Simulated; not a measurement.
# Yb4Pt8Si4, a composed functional: a self-consistent calculation at fixed positions

Program: an electronic-structure code (development build), plane waves with its own PAW datasets. The cell is strained, with displaced atoms. It was generated, and needn't be a real material.

## Input

Lengths are in Å, energies in eV and positions fractional. Keys for the starting density, mixing and convergence are left out.

```yaml
crystal:
  lattice:
    - [7.089544, 0.000132, -3.7e-05]
    - [0.000127, 6.822563, 0.000989]
    - [-2.8e-05, 0.000774, 5.337658]
  atoms:
    - { symbol: Yb, position: [0.016966, 0.258843, 0.645377] }
    - { symbol: Yb, position: [0.481115, 0.758298, 0.122493] }
    - { symbol: Yb, position: [0.524939, 0.226261, 0.843757] }
    - { symbol: Yb, position: [0.956635, 0.727956, 0.397983] }
    - { symbol: Pt, position: [0.196977, 0.068281, 0.092596] }
    - { symbol: Pt, position: [0.328869, 0.928406, 0.597659] }
    - { symbol: Pt, position: [0.693199, 0.465365, 0.408989] }
    - { symbol: Pt, position: [0.82819, 0.550645, 0.908782] }
    - { symbol: Pt, position: [0.823035, 0.957989, 0.906683] }
    - { symbol: Pt, position: [0.698524, 0.057198, 0.388015] }
    - { symbol: Pt, position: [0.32106, 0.548031, 0.593911] }
    - { symbol: Pt, position: [0.187032, 0.461867, 0.094044] }
    - { symbol: Si, position: [0.388023, 0.225989, 0.355388] }
    - { symbol: Si, position: [0.127838, 0.737466, 0.882087] }
    - { symbol: Si, position: [0.865556, 0.229384, 0.134303] }
    - { symbol: Si, position: [0.643369, 0.72913, 0.641303] }
kpoints:
  mp_grid: { grid: [3, 3, 4], shift: [0.5, 0.0, 0.5] }
magnetization:
  spin_polarized: false
scf:
  occupations: { method: methfessel_paxton, width: 0.0566 }
  lower_state_search: "off"
hamiltonian:
  pseudopotentials: { kind: paw }
  xc: { exchange: slater, correlation: lyp }
basis:
  ecutwfc: 420
```

## Result

- Free energy: -153385.9517 eV per cell, -9586.6220 eV per atom (its zero depends on the PAW datasets)
- Energy extrapolated to zero smearing: -153385.9515 eV per cell
- Valence electrons: 256
- k-points at the start of the run: 18
- Spin: not polarised

Electrons near each atom are the smooth valence density's integral over a sphere (radii in Å: Yb 1.40, Pt 1.40, Si 1.40). The spheres may overlap, only waves up to 11 Å⁻¹ are summed, and the values aren't ionic charges.

| Atom | Electrons |
|---|---|
| Yb 1 | 22.27 |
| Yb 2 | 22.27 |
| Yb 3 | 22.31 |
| Yb 4 | 22.38 |
| Pt 5 | 17.28 |
| Pt 6 | 17.24 |
| Pt 7 | 17.38 |
| Pt 8 | 17.34 |
| Pt 9 | 17.35 |
| Pt 10 | 17.38 |
| Pt 11 | 17.22 |
| Pt 12 | 17.28 |
| Si 13 | 4.05 |
| Si 14 | 4.15 |
| Si 15 | 4.44 |
| Si 16 | 4.31 |

Long-wave Fourier components of the smooth valence density, as its integral over the cell times exp(-iG·r), in electrons:

| h k l | d, Å | Re | Im |
|---|---|---|---|
| 1 0 0 | 7.090 | 0.26 | 5.16 |
| 0 1 0 | 6.823 | -1.91 | 1.45 |
| 0 0 1 | 5.338 | -1.16 | 5.63 |
| 1 1 0 | 4.916 | -9.93 | -1.15 |
| 1 -1 0 | 4.916 | -7.95 | 3.50 |
| 1 0 -1 | 4.264 | -13.1 | -6.31 |
| 1 0 1 | 4.264 | -8.76 | -3.16 |
| 0 1 1 | 4.205 | 37.2 | -1.97 |
| 0 1 -1 | 4.203 | -23.4 | -4.45 |
| 1 1 1 | 3.616 | -15.9 | 0.71 |
| 1 -1 -1 | 3.616 | 9.34 | 9.61 |
| 1 1 -1 | 3.616 | -11.6 | -4.82 |
| 1 -1 1 | 3.616 | 13.2 | 2.25 |
| 2 0 0 | 3.545 | 0.10 | 12.4 |

This state isn't known to be the ground state.
